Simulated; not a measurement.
# Ca2Sb2Cu2, r2SCAN with spin-orbit coupling: a self-consistent calculation at fixed positions

Program: an electronic-structure code (development build), plane waves with its own PAW datasets. The cell is strained, with displaced atoms. It was generated, and needn't be a real material.

## Input

Lengths are in Å, energies in eV and positions fractional. Keys for the starting density, mixing and convergence are left out.

```yaml
crystal:
  lattice:
    - [4.545296, -0.045708, 0.038751]
    - [-2.312232, 4.098763, -0.031516]
    - [0.070921, -0.025657, 8.294335]
  atoms:
    - { symbol: Ca, position: [0.023129, 0.986433, 0.9969] }
    - { symbol: Ca, position: [0.9792, 0.026746, 0.485258] }
    - { symbol: Sb, position: [0.31941, 0.671031, 0.772136] }
    - { symbol: Sb, position: [0.680006, 0.36635, 0.253557] }
    - { symbol: Cu, position: [0.323849, 0.64154, 0.248921] }
    - { symbol: Cu, position: [0.584689, 0.266639, 0.746488] }
kpoints:
  mp_grid: { grid: [5, 5, 2], shift: [0.0, 0.0, 0.0] }
magnetization:
  noncollinear: true
  spin_orbit: true
scf:
  occupations: { method: fermi_dirac }
hamiltonian:
  pseudopotentials: { kind: paw_fr }
  xc: r2scan
basis:
  ecutwfc: 500
```

## Result

- Free energy: -29881.8995 eV per cell, -4980.3166 eV per atom (its zero depends on the PAW datasets)
- Energy extrapolated to zero smearing: -29881.8917 eV per cell
- Valence electrons: 88
- k-points at the start of the run: 26
- Spin: spinor wavefunctions, with every site's spin moment under 0.01 μB

Electrons near each atom are the smooth valence density's integral over a sphere (radii in Å: Ca 1.40, Sb 1.40, Cu 1.40). The spheres may overlap, only waves up to 11 Å⁻¹ are summed, and the values aren't ionic charges.

| Atom | Electrons |
|---|---|
| Ca 1 | 8.34 |
| Ca 2 | 8.34 |
| Sb 3 | 13.23 |
| Sb 4 | 13.28 |
| Cu 5 | 18.46 |
| Cu 6 | 18.43 |

Long-wave Fourier components of the smooth valence density, as the integral over the cell of the density times exp(-iG·r), in electrons:

| h k l | d, Å | Re | Im |
|---|---|---|---|
| 0 0 1 | 8.293 | 1.38 | -0.77 |
| 0 0 2 | 4.147 | -40.8 | 4.21 |
| 0 1 0 | 4.075 | -11.0 | -2.62 |
| 1 -1 0 | 4.003 | -11.1 | -0.85 |
| 1 0 0 | 3.936 | -17.0 | -6.39 |
| 0 1 -1 | 3.666 | -11.5 | -6.39 |
| 0 1 1 | 3.649 | 10.6 | 13.4 |
| 1 -1 1 | 3.630 | 10.6 | -4.15 |
| 1 -1 -1 | 3.580 | -11.7 | 0.96 |
| 1 0 1 | 3.572 | -3.65 | -10.4 |
| 1 0 -1 | 3.540 | 3.26 | 3.35 |
| 0 1 -2 | 2.915 | 33.1 | 1.83 |
| 1 -1 2 | 2.906 | 28.4 | 1.50 |
| 0 1 2 | 2.898 | 28.7 | 1.83 |

This state isn't known to be the ground state.
